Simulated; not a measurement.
# ThHg3, r2SCAN: a self-consistent calculation at fixed positions

Program: an electronic-structure code (development build), plane waves with its own PAW datasets. The cell is a known structure type with other elements put in, at an estimated volume. It was generated, and needn't be a real material.

## Input

Lengths are in Å, energies in eV and positions fractional. Keys for the starting density, mixing and convergence are left out.

```yaml
crystal:
  lattice:
    - [4.676349, 0.0, 0.0]
    - [0.0, 4.676349, 0.0]
    - [0.0, 0.0, 4.676349]
  atoms:
    - { symbol: Th, position: [0.0, 0.0, 0.0] }
    - { symbol: Hg, position: [0.0, 0.5, 0.5] }
    - { symbol: Hg, position: [0.5, 0.0, 0.5] }
    - { symbol: Hg, position: [0.5, 0.5, 0.0] }
kpoints:
  mp_grid: { grid: [4, 4, 4], shift: [0.0, 0.0, 0.0] }
magnetization:
  spin_polarized: false
scf:
  occupations: { method: fermi_dirac }
  lower_state_search: "off"
hamiltonian:
  pseudopotentials: { kind: paw }
  xc: r2scan
basis:
  ecutwfc: 500
```

## Result

- Free energy: -54728.8604 eV per cell, -13682.2151 eV per atom (its zero depends on the PAW datasets)
- Energy extrapolated to zero smearing: -54728.7774 eV per cell
- Valence electrons: 72
- k-points at the start of the run: 10
- Spin: not polarised

Electrons near each atom are the smooth valence density's integral over a sphere (radii in Å: Th 1.40, Hg 1.40). The spheres may overlap, only waves up to 11 Å⁻¹ are summed, and the values aren't ionic charges.

| Atom | Electrons |
|---|---|
| Th 1 | 8.43 |
| Hg 2 | 18.64 |
| Hg 3 | 18.64 |
| Hg 4 | 18.64 |

Long-wave Fourier components of the smooth valence density, as the integral over the cell of the density times exp(-iG·r), in electrons:

| h k l | d, Å | Re | Im |
|---|---|---|---|
| 0 0 1 | 4.676 | -9.14 | 0.00 |
| 0 1 0 | 4.676 | -9.14 | 0.00 |
| 1 0 0 | 4.676 | -9.14 | 0.00 |
| 0 1 1 | 3.307 | -9.09 | 0.00 |
| 0 1 -1 | 3.307 | -9.09 | 0.00 |
| 1 0 1 | 3.307 | -9.09 | 0.00 |
| 1 0 -1 | 3.307 | -9.09 | 0.00 |
| 1 1 0 | 3.307 | -9.09 | 0.00 |
| 1 -1 0 | 3.307 | -9.09 | 0.00 |
| 1 1 1 | 2.700 | 36.9 | 0.00 |
| 1 1 -1 | 2.700 | 36.9 | 0.00 |
| 1 -1 1 | 2.700 | 36.9 | 0.00 |
| 1 -1 -1 | 2.700 | 36.9 | 0.00 |
| 0 0 2 | 2.338 | 31.0 | 0.00 |

This state isn't known to be the ground state.
